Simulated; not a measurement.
# Zn2Se4O10, PBE: a self-consistent calculation at fixed positions

Program: an electronic-structure code (development build), plane waves with its own PAW datasets. The cell is a known structure type with other elements put in, then strained and with its atoms displaced. It was generated, and needn't be a real material.

## Input

Lengths are in Å, energies in eV and positions fractional. Keys for the starting density, mixing and convergence are left out.

```yaml
crystal:
  lattice:
    - [4.019439, 5.628482, 0.013094]
    - [3.972497, -5.595205, -0.012998]
    - [2.941545, 0.000156, -5.247882]
  atoms:
    - { symbol: Zn, position: [0.592489, 0.414804, 0.757673] }
    - { symbol: Zn, position: [0.401274, 0.579477, 0.268192] }
    - { symbol: Se, position: [0.284525, 0.012066, 0.37654] }
    - { symbol: Se, position: [0.979639, 0.712187, 0.105209] }
    - { symbol: Se, position: [0.714305, 0.999181, 0.631852] }
    - { symbol: Se, position: [0.010799, 0.293063, 0.867456] }
    - { symbol: O, position: [0.477215, 0.929808, 0.282321] }
    - { symbol: O, position: [0.081697, 0.524778, 0.224941] }
    - { symbol: O, position: [0.525135, 0.083378, 0.734191] }
    - { symbol: O, position: [0.939243, 0.483216, 0.767086] }
    - { symbol: O, position: [0.408392, 0.290011, 0.159464] }
    - { symbol: O, position: [0.71695, 0.590696, 0.335152] }
    - { symbol: O, position: [0.590242, 0.70741, 0.818151] }
    - { symbol: O, position: [0.269853, 0.396331, 0.681038] }
    - { symbol: O, position: [0.08625, 0.925679, 0.241137] }
    - { symbol: O, position: [0.921535, 0.088655, 0.753536] }
kpoints:
  mp_grid: { grid: [3, 3, 4], shift: [0.5, 0.0, 0.0] }
magnetization:
  spin_polarized: false
scf:
  occupations: { method: fermi_dirac }
  lower_state_search: "off"
hamiltonian:
  pseudopotentials: { kind: paw }
  xc: pbe
basis:
  ecutwfc: 420
```

## Result

- Free energy: -34177.0059 eV per cell, -2136.0629 eV per atom (its zero depends on the PAW datasets)
- Energy extrapolated to zero smearing: -34177.0059 eV per cell
- Valence electrons: 148
- k-points at the start of the run: 19
- Spin: not polarised

Electrons near each atom are the smooth valence density's integral over a sphere (radii in Å: Zn 1.40, Se 1.40, O 0.95). The spheres may overlap, only waves up to 11 Å⁻¹ are summed, and the values aren't ionic charges.

| Atom | Electrons |
|---|---|
| Zn 1 | 10.96 |
| Zn 2 | 10.85 |
| Se 3 | 16.63 |
| Se 4 | 16.13 |
| Se 5 | 16.55 |
| Se 6 | 17.62 |
| O 7 | 5.77 |
| O 8 | 5.66 |
| O 9 | 5.78 |
| O 10 | 5.88 |
| O 11 | 5.72 |
| O 12 | 5.73 |
| O 13 | 5.68 |
| O 14 | 5.87 |
| O 15 | 5.71 |
| O 16 | 5.84 |

Long-wave Fourier components of the smooth valence density, as its integral over the cell times exp(-iG·r), in electrons:

| h k l | d, Å | Re | Im |
|---|---|---|---|
| 1 0 0 | 5.947 | 1.67 | -0.50 |
| 0 1 0 | 5.897 | -1.04 | -2.20 |
| 1 -1 0 | 5.612 | 0.59 | -0.15 |
| 0 0 1 | 5.248 | 0.66 | 2.95 |
| 1 0 1 | 5.129 | -12.0 | 2.77 |
| 0 1 1 | 5.118 | 12.1 | -0.13 |
| 1 1 1 | 3.918 | -1.31 | 2.04 |
| 1 -1 -1 | 3.842 | 31.5 | -0.99 |
| 1 -1 1 | 3.824 | -30.0 | -4.00 |
| 1 1 0 | 3.486 | -9.32 | 0.80 |
| 1 0 -1 | 3.312 | 50.3 | -0.53 |
| 2 -1 0 | 3.310 | -20.4 | 0.28 |
| 0 1 -1 | 3.298 | -48.3 | 1.00 |
| 1 -2 0 | 3.283 | -24.2 | -1.83 |

This state isn't known to be the ground state.
